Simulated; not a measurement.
# LiF6Hf, a composed functional: a self-consistent calculation at fixed positions

Program: an electronic-structure code (development build), plane waves with its own PAW datasets. The system is an isolated atom, molecule or cluster in a periodic box.

## Input

Lengths are in Å, energies in eV and positions fractional. Keys for the starting density, mixing and convergence are left out.

```yaml
crystal:
  lattice:
    - [14.919566, 0.0, 0.0]
    - [0.0, 14.919566, 0.0]
    - [0.0, 0.0, 14.919566]
  atoms:
    - { symbol: Li, position: [0.5, 0.5, 0.5] }
    - { symbol: F, position: [0.452123736, 0.593828346, 0.560364007] }
    - { symbol: Hf, position: [0.5, 0.663066295, 0.668051245] }
    - { symbol: F, position: [0.602144727, 0.594121865, 0.620728014] }
    - { symbol: F, position: [0.431055571, 0.560921568, 0.715374475] }
    - { symbol: F, position: [0.568944429, 0.765211022, 0.715374475] }
    - { symbol: F, position: [0.547876264, 0.732304244, 0.560364007] }
    - { symbol: F, position: [0.397855273, 0.732010724, 0.620728014] }
kpoints:
  mp_grid: { grid: [1, 1, 1], shift: [0, 0, 0] }
magnetization:
  spin_polarized: true
scf:
  occupations: { method: cold, width: 0.0715 }
hamiltonian:
  pseudopotentials: { kind: paw }
  xc:
    exchange: pbe
    correlation: pbe
    exx: { coeff: 0.241, omega: 0.326 }
basis:
  ecutwfc: 420
```

## Result

- Free energy: -20778.6151 eV per cell, -2597.3269 eV per atom (its zero depends on the PAW datasets)
- Valence electrons: 71
- k-points at the start of the run: 1
- Spin: collinear
- Total spin moment of the cell: about 1.0 μB

Electrons near each atom are the smooth valence density's integral over a sphere (radii in Å: Li 1.40, F 0.96, Hf 1.40). The spheres may overlap, only waves up to 11 Å⁻¹ are summed, and the values aren't ionic charges. The spin moments are the program's own, from other spheres that don't overlap.

| Atom | Electrons | Spin moment, μB |
|---|---|---|
| Li 1 | 2.69 | 0.00 |
| F 2 | 6.80 | 0.01 |
| Hf 3 | 24.59 | -0.01 |
| F 4 | 6.74 | 0.09 |
| F 5 | 6.75 | 0.01 |
| F 6 | 6.75 | 0.03 |
| F 7 | 6.48 | 0.64 |
| F 8 | 6.67 | 0.23 |

Long-wave Fourier components of the smooth valence density, as its integral over the cell times exp(-iG·r), in electrons:

| h k l | d, Å | Re | Im |
|---|---|---|---|
| 0 0 1 | 14.920 | -41.3 | 50.7 |
| 0 1 0 | 14.920 | -34.7 | 53.1 |
| 1 0 0 | 14.920 | -65.1 | -0.07 |
| 0 1 1 | 10.550 | -18.2 | -54.3 |
| 0 1 -1 | 10.550 | 59.9 | -6.57 |
| 1 0 1 | 10.550 | 37.7 | -46.4 |
| 1 0 -1 | 10.550 | 37.7 | 46.6 |
| 1 1 0 | 10.550 | 31.1 | -47.1 |
| 1 -1 0 | 10.550 | 32.9 | 50.3 |
| 1 1 1 | 8.614 | 15.1 | 49.0 |
| 1 1 -1 | 8.614 | -53.8 | 6.86 |
| 1 -1 1 | 8.614 | -56.5 | -4.82 |
| 1 -1 -1 | 8.614 | 18.3 | -50.5 |
| 0 0 2 | 7.460 | -11.7 | -49.3 |

This state isn't known to be the ground state.
